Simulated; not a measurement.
# Sb2Ca4, PBE: a self-consistent calculation at fixed positions

Program: an electronic-structure code (development build), plane waves with its own PAW datasets. The cell matches entry 2106328 of the Crystallography Open Database, at 1.010 times its volume per atom.

## Input

Lengths are in Å, energies in eV and positions fractional. Keys for the starting density, mixing and convergence are left out.

```yaml
crystal:
  lattice:
    - [0.0, 4.705164, 0.0]
    - [4.705164, 0.0, 0.0]
    - [2.352582, 2.352582, -8.221496]
  atoms:
    - { symbol: Sb, position: [0.1322, 0.1322, 0.7356] }
    - { symbol: Ca, position: [0.658, 0.658, 0.684] }
    - { symbol: Ca, position: [0.3238, 0.3238, 0.3524] }
    - { symbol: Ca, position: [0.5, 0.0, 0.0] }
    - { symbol: Ca, position: [0.0, 0.5, 0.0] }
    - { symbol: Sb, position: [0.8549, 0.8549, 0.2902] }
kpoints:
  mp_grid: { grid: [4, 4, 3], shift: [0.5, 0.5, 0.5] }
magnetization:
  spin_polarized: false
scf:
  occupations: { method: fermi_dirac }
  lower_state_search: "off"
hamiltonian:
  pseudopotentials: { kind: paw }
  xc: pbe
basis:
  ecutwfc: 420
```

## Result

- Free energy: -20241.6052 eV per cell, -3373.6009 eV per atom (its zero depends on the PAW datasets)
- Energy extrapolated to zero smearing: -20241.5827 eV per cell
- Valence electrons: 70
- k-points at the start of the run: 16
- Spin: not polarised

Electrons near each atom are the smooth valence density's integral over a sphere (radii in Å: Sb 1.40, Ca 1.40). The spheres may overlap, only waves up to 11 Å⁻¹ are summed, and the values aren't ionic charges.

| Atom | Electrons |
|---|---|
| Sb 1 | 13.26 |
| Ca 2 | 8.40 |
| Ca 3 | 8.37 |
| Ca 4 | 8.50 |
| Ca 5 | 8.50 |
| Sb 6 | 13.20 |

Long-wave Fourier components of the smooth valence density, as the integral over the cell of the density times exp(-iG·r), in electrons:

| h k l | d, Å | Re | Im |
|---|---|---|---|
| 0 0 1 | 8.222 | 4.34 | 1.40 |
| 0 1 0 | 4.524 | 7.66 | 0.20 |
| 0 1 1 | 4.524 | 7.66 | -0.20 |
| 1 0 0 | 4.524 | 7.66 | 0.20 |
| 1 0 1 | 4.524 | 7.66 | -0.20 |
| 0 0 2 | 4.111 | -13.3 | 4.98 |
| 0 1 2 | 3.570 | -5.13 | -0.04 |
| 0 1 -1 | 3.570 | -5.13 | 0.04 |
| 1 0 2 | 3.570 | -5.13 | -0.04 |
| 1 0 -1 | 3.570 | -5.13 | 0.04 |
| 1 1 1 | 3.327 | 19.5 | 0.00 |
| 1 -1 0 | 3.327 | 19.5 | 0.00 |
| 1 1 0 | 3.084 | -20.1 | -0.94 |
| 1 1 2 | 3.084 | -20.1 | 0.94 |

This state isn't known to be the ground state.
